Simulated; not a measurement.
# Ge2Eu2Mn2, r2SCAN +U: a self-consistent calculation at fixed positions

Program: an electronic-structure code (development build), plane waves with its own PAW datasets. The cell is a known structure type with other elements put in, at an estimated volume. It was generated, and needn't be a real material.

## Input

Lengths are in Å, energies in eV and positions fractional. Keys for the starting density, mixing and convergence are left out.

```yaml
crystal:
  lattice:
    - [4.41677646, 0.0, 0.0]
    - [0.0, 4.41677646, 0.0]
    - [0.0, 0.0, 7.50237086]
  atoms:
    - { symbol: Ge, position: [0.0, 0.5, 0.721] }
    - { symbol: Ge, position: [0.5, 0.0, 0.279] }
    - { symbol: Eu, position: [0.0, 0.5, 0.165] }
    - { symbol: Eu, position: [0.5, 0.0, 0.835] }
    - { symbol: Mn, position: [0.0, 0.0, 0.0] }
    - { symbol: Mn, position: [0.5, 0.5, 0.0] }
kpoints:
  mp_grid: { grid: [4, 4, 3], shift: [0.0, 0.0, 0.5] }
magnetization:
  spin_polarized: false
scf:
  occupations: { method: fermi_dirac }
hamiltonian:
  pseudopotentials: { kind: paw }
  xc: r2scan
  hubbard:
    projectors: all-electron-ortho-atomic
    sites: [{ species: Eu, l: f, u: 2.96, j: 0.45 }]
basis:
  ecutwfc: 500
```

## Result

- Free energy: -33954.7076 eV per cell, -5659.1179 eV per atom (its zero depends on the PAW datasets)
- Energy extrapolated to zero smearing: -33954.5656 eV per cell
- Valence electrons: 92
- k-points at the start of the run: 26 (the crystal's symmetry wasn't imposed)
- Spin: not polarised

Electrons near each atom are the smooth valence density's integral over a sphere (radii in Å: Ge 1.40, Eu 1.40, Mn 1.40). The spheres may overlap, only waves up to 11 Å⁻¹ are summed, and the values aren't ionic charges.

| Atom | Electrons |
|---|---|
| Ge 1 | 12.65 |
| Ge 2 | 12.65 |
| Eu 3 | 15.08 |
| Eu 4 | 15.08 |
| Mn 5 | 14.80 |
| Mn 6 | 14.80 |

Eigenvalues of the Hubbard occupation matrices (for one spin):

- Eu 3 4f: 0.02 0.03 0.04 0.05 0.99 0.99 1.00
- Eu 4 4f: 0.02 0.03 0.04 0.05 0.99 0.99 1.00

Long-wave Fourier components of the smooth valence density, as its integral over the cell times exp(-iG·r), in electrons:

| h k l | d, Å | Re | Im |
|---|---|---|---|
| 0 0 1 | 7.502 | 38.9 | 0.00 |
| 0 1 1 | 3.806 | 0.00 | -1.71 |
| 0 1 -1 | 3.806 | 0.00 | 1.71 |
| 1 0 1 | 3.806 | 0.00 | 1.71 |
| 1 0 -1 | 3.806 | 0.00 | -1.71 |
| 0 0 2 | 3.751 | -7.50 | 0.00 |
| 1 1 0 | 3.123 | -17.9 | 0.00 |
| 1 -1 0 | 3.123 | -17.9 | 0.01 |
| 1 1 1 | 2.883 | 14.3 | 0.00 |
| 1 1 -1 | 2.883 | 14.3 | 0.00 |
| 1 -1 1 | 2.883 | 14.3 | -0.01 |
| 1 -1 -1 | 2.883 | 14.3 | -0.01 |
| 0 1 2 | 2.859 | 0.01 | 22.8 |
| 0 1 -2 | 2.859 | -0.01 | -22.8 |

This state isn't known to be the ground state.
